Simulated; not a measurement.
# Au4Rb4Se4, PBEsol: a self-consistent calculation at fixed positions

Program: an electronic-structure code (development build), plane waves with its own PAW datasets. The cell is a slab in vacuum. It was generated, and needn't be a real material.

## Input

Lengths are in Å, energies in eV and positions fractional. Keys for the starting density, mixing and convergence are left out.

```yaml
crystal:
  lattice:
    - [8.118118, 0.0, 0.0]
    - [-4.208768, -7.558831, 0.0]
    - [0.0, 0.0, 22.28933159]
  atoms:
    - { symbol: Au, position: [0.84576, 0.094949, 0.41664823] }
    - { symbol: Au, position: [0.393252, 0.274276, 0.55041348] }
    - { symbol: Au, position: [0.614264, 0.654882, 0.47868529] }
    - { symbol: Au, position: [0.21821, 0.881447, 0.61865164] }
    - { symbol: Rb, position: [0.103642, 0.865343, 0.45133254] }
    - { symbol: Rb, position: [0.708599, 0.064539, 0.58745671] }
    - { symbol: Rb, position: [0.595307, 0.300285, 0.39894528] }
    - { symbol: Rb, position: [0.163975, 0.468597, 0.51453338] }
    - { symbol: Se, position: [0.55686, 0.89811, 0.45246498] }
    - { symbol: Se, position: [0.114048, 0.066103, 0.59270678] }
    - { symbol: Se, position: [0.175201, 0.289855, 0.38134836] }
    - { symbol: Se, position: [0.73802, 0.464758, 0.51881706] }
kpoints:
  mp_grid: { grid: [3, 3, 1], shift: [0.0, 0.0, 0.0] }
magnetization:
  spin_polarized: false
scf:
  occupations: { method: fermi_dirac, width: 0.0144 }
  lower_state_search: "off"
hamiltonian:
  pseudopotentials: { kind: paw }
  xc: pbesol
efield:
  axis: 3
  dipole_correction: true
basis:
  ecutwfc: 420
```

## Result

- Free energy: -86596.4256 eV per cell, -7216.3688 eV per atom (its zero depends on the PAW datasets)
- Energy extrapolated to zero smearing: -86596.4226 eV per cell
- Valence electrons: 176
- k-points at the start of the run: 5
- Spin: not polarised

Electrons near each atom are the smooth valence density's integral over a sphere (radii in Å: Au 1.40, Rb 1.40, Se 1.40). The spheres may overlap, only waves up to 11 Å⁻¹ are summed, and the values aren't ionic charges.

| Atom | Electrons |
|---|---|
| Au 1 | 17.97 |
| Au 2 | 17.92 |
| Au 3 | 17.87 |
| Au 4 | 17.88 |
| Rb 5 | 7.45 |
| Rb 6 | 7.46 |
| Rb 7 | 7.49 |
| Rb 8 | 7.47 |
| Se 9 | 15.27 |
| Se 10 | 15.41 |
| Se 11 | 14.91 |
| Se 12 | 15.09 |

Long-wave Fourier components of the smooth valence density, as the integral over the cell of the density times exp(-iG·r), in electrons:

| h k l | d, Å | Re | Im |
|---|---|---|---|
| 0 0 1 | 22.289 | -154 | -0.68 |
| 0 0 2 | 11.145 | 99.6 | 1.86 |
| 0 1 0 | 7.559 | 24.4 | -22.0 |
| 0 0 3 | 7.430 | -36.0 | -3.60 |
| 1 -1 0 | 7.211 | 27.4 | -3.35 |
| 0 1 1 | 7.158 | -26.7 | 26.2 |
| 0 1 -1 | 7.158 | -6.60 | 7.26 |
| 1 0 0 | 7.093 | -8.76 | -4.74 |
| 1 -1 1 | 6.861 | 2.71 | -0.92 |
| 1 -1 -1 | 6.861 | -52.3 | 6.31 |
| 1 0 1 | 6.759 | 29.3 | 0.12 |
| 1 0 -1 | 6.759 | -5.41 | -3.23 |
| 0 1 2 | 6.256 | 6.78 | -14.6 |
| 0 1 -2 | 6.256 | -13.0 | 7.65 |

This state isn't known to be the ground state.
